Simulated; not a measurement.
# La2Co2O3Se2, PBE +U: a self-consistent calculation at fixed positions

Program: an electronic-structure code (development build), plane waves with its own PAW datasets. The cell is strained, with displaced atoms. It was generated, and needn't be a real material.

## Input

Lengths are in Å, energies in eV and positions fractional. Keys for the starting density, mixing and convergence are left out.

```yaml
crystal:
  lattice:
    - [-0.079479, 4.129674, -0.090153]
    - [3.798375, -0.079479, -0.022274]
    - [1.909865, 2.229163, -9.251702]
  atoms:
    - { symbol: La, position: [0.678811, 0.677696, 0.627796], spin: 0.0 }
    - { symbol: La, position: [0.322334, 0.314753, 0.363977], spin: 0.0 }
    - { symbol: Co, position: [0.013353, 0.479572, 0.998465], spin: 3.0 }
    - { symbol: Co, position: [0.490587, 0.979373, 0.002938], spin: -3.0 }
    - { symbol: O, position: [0.24857, 0.734522, 0.498349], spin: 0.0 }
    - { symbol: O, position: [0.730927, 0.247544, 0.497257], spin: 0.0 }
    - { symbol: O, position: [0.528649, 0.516907, 0.003248], spin: 0.0 }
    - { symbol: Se, position: [0.101867, 0.086608, 0.808059], spin: 0.0 }
    - { symbol: Se, position: [0.898049, 0.919236, 0.182423], spin: 0.0 }
kpoints:
  mp_grid: { grid: [5, 5, 2], shift: [0.5, 0.0, 0.5] }
magnetization:
  spin_polarized: true
scf:
  occupations: { method: fermi_dirac }
hamiltonian:
  pseudopotentials: { kind: paw }
  xc: pbe
  hubbard:
    projectors: all-electron-ortho-atomic
    sites: [{ species: Co, l: d, u: 3.74, j: 0.83 }]
    double_counting: amf
basis:
  ecutwfc: 420
```

## Result

- Free energy: -35404.5245 eV per cell, -3933.8361 eV per atom (its zero depends on the PAW datasets)
- Energy extrapolated to zero smearing: -35404.5238 eV per cell
- Valence electrons: 106
- k-points at the start of the run: 25
- Spin: collinear
- Total spin moment of the cell: about 0.0 μB

Electrons near each atom are the smooth valence density's integral over a sphere (radii in Å: La 1.40, Co 1.39, O 0.95, Se 1.40). The spheres may overlap, only waves up to 11 Å⁻¹ are summed, and the values aren't ionic charges. The spin moments are the program's own, from other spheres that don't overlap.

| Atom | Electrons | Spin moment, μB |
|---|---|---|
| La 1 | 8.39 | 0.00 |
| La 2 | 8.38 | 0.00 |
| Co 3 | 16.55 | 0.75 |
| Co 4 | 16.87 | -0.73 |
| O 5 | 5.76 | 0.00 |
| O 6 | 5.77 | 0.00 |
| O 7 | 5.77 | 0.00 |
| Se 8 | 15.20 | 0.00 |
| Se 9 | 15.25 | 0.01 |

Long-wave Fourier components of the smooth valence density, as its integral over the cell times exp(-iG·r), in electrons:

| h k l | d, Å | Re | Im |
|---|---|---|---|
| 0 0 1 | 9.188 | 25.4 | -0.40 |
| 0 0 2 | 4.594 | 25.4 | -1.37 |
| 1 0 1 | 4.063 | 13.2 | 0.01 |
| 1 0 0 | 3.986 | 9.61 | -1.11 |
| 0 1 1 | 3.727 | 10.9 | 0.30 |
| 0 1 0 | 3.708 | 11.4 | 0.02 |
| 1 0 2 | 3.494 | 0.79 | 0.12 |
| 1 0 -1 | 3.353 | -0.68 | -1.56 |
| 0 1 2 | 3.245 | -2.06 | 0.38 |
| 0 1 -1 | 3.208 | 1.36 | 0.92 |
| 0 0 3 | 3.063 | 6.65 | -2.33 |
| 1 -1 0 | 2.851 | -0.06 | 3.23 |
| 1 0 3 | 2.806 | -30.2 | -1.92 |
| 1 -1 1 | 2.740 | -5.54 | 3.74 |

This state isn't known to be the ground state.
